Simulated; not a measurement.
# F8Ca2Au2, BLYP: a self-consistent calculation at fixed positions

Program: an electronic-structure code (development build), plane waves with its own PAW datasets. The cell is a known structure type with other elements put in, then strained and with its atoms displaced. It was generated, and needn't be a real material.

## Input

Lengths are in Å, energies in eV and positions fractional. Keys for the starting density, mixing and convergence are left out.

```yaml
crystal:
  lattice:
    - [-0.012056, 5.871085, 0.030538]
    - [5.81441, -0.012056, -0.052321]
    - [2.949834, 2.901115, -5.42944]
  atoms:
    - { symbol: F, position: [0.819218, 0.31927, 0.72838] }
    - { symbol: F, position: [0.310885, 0.453396, 0.730559] }
    - { symbol: F, position: [0.457103, 0.963037, 0.7319] }
    - { symbol: F, position: [0.953836, 0.809486, 0.734843] }
    - { symbol: F, position: [0.690443, 0.54586, 0.266138] }
    - { symbol: F, position: [0.191503, 0.687077, 0.272039] }
    - { symbol: F, position: [0.046351, 0.195554, 0.26302] }
    - { symbol: F, position: [0.538006, 0.039064, 0.278841] }
    - { symbol: Ca, position: [0.258192, 0.248654, 0.49814] }
    - { symbol: Ca, position: [0.748732, 0.746658, 0.500819] }
    - { symbol: Au, position: [0.49571, 0.008907, 0.995685] }
    - { symbol: Au, position: [0.995368, 0.501411, 0.0066] }
kpoints:
  mp_grid: { grid: [4, 4, 4], shift: [0.0, 0.5, 0.0] }
magnetization:
  spin_polarized: false
scf:
  occupations: { method: gaussian, width: 0.1062 }
  lower_state_search: "off"
hamiltonian:
  pseudopotentials: { kind: paw }
  xc: blyp
basis:
  ecutwfc: 420
```

## Result

- Free energy: -36490.6928 eV per cell, -3040.8911 eV per atom (its zero depends on the PAW datasets)
- Energy extrapolated to zero smearing: -36490.6603 eV per cell
- Valence electrons: 114
- k-points at the start of the run: 32
- Spin: not polarised

Electrons near each atom are the smooth valence density's integral over a sphere (radii in Å: F 0.96, Ca 1.40, Au 1.40). The spheres may overlap, only waves up to 11 Å⁻¹ are summed, and the values aren't ionic charges.

| Atom | Electrons |
|---|---|
| F 1 | 6.69 |
| F 2 | 6.68 |
| F 3 | 6.70 |
| F 4 | 6.70 |
| F 5 | 6.70 |
| F 6 | 6.69 |
| F 7 | 6.71 |
| F 8 | 6.69 |
| Ca 9 | 8.32 |
| Ca 10 | 8.30 |
| Au 11 | 17.79 |
| Au 12 | 17.85 |

Long-wave Fourier components of the smooth valence density, as its integral over the cell times exp(-iG·r), in electrons:

| h k l | d, Å | Re | Im |
|---|---|---|---|
| 0 0 1 | 5.418 | 9.91 | -0.22 |
| 1 0 0 | 5.184 | -0.34 | -0.33 |
| 0 1 1 | 5.162 | 0.19 | 0.42 |
| 1 0 1 | 5.139 | 0.61 | -0.62 |
| 0 1 0 | 5.085 | -0.64 | -0.82 |
| 1 -1 0 | 4.139 | -24.6 | -2.26 |
| 1 1 1 | 4.123 | -24.5 | -0.31 |
| 1 -1 -1 | 3.321 | -35.8 | -1.39 |
| 1 1 2 | 3.289 | -35.9 | 0.55 |
| 1 1 0 | 3.272 | -37.3 | -0.30 |
| 1 -1 1 | 3.258 | -34.4 | -0.80 |
| 0 1 2 | 3.093 | -0.11 | 1.99 |
| 1 0 -1 | 3.091 | 1.17 | 0.58 |
| 1 0 2 | 3.062 | -0.27 | -2.15 |

This state isn't known to be the ground state.
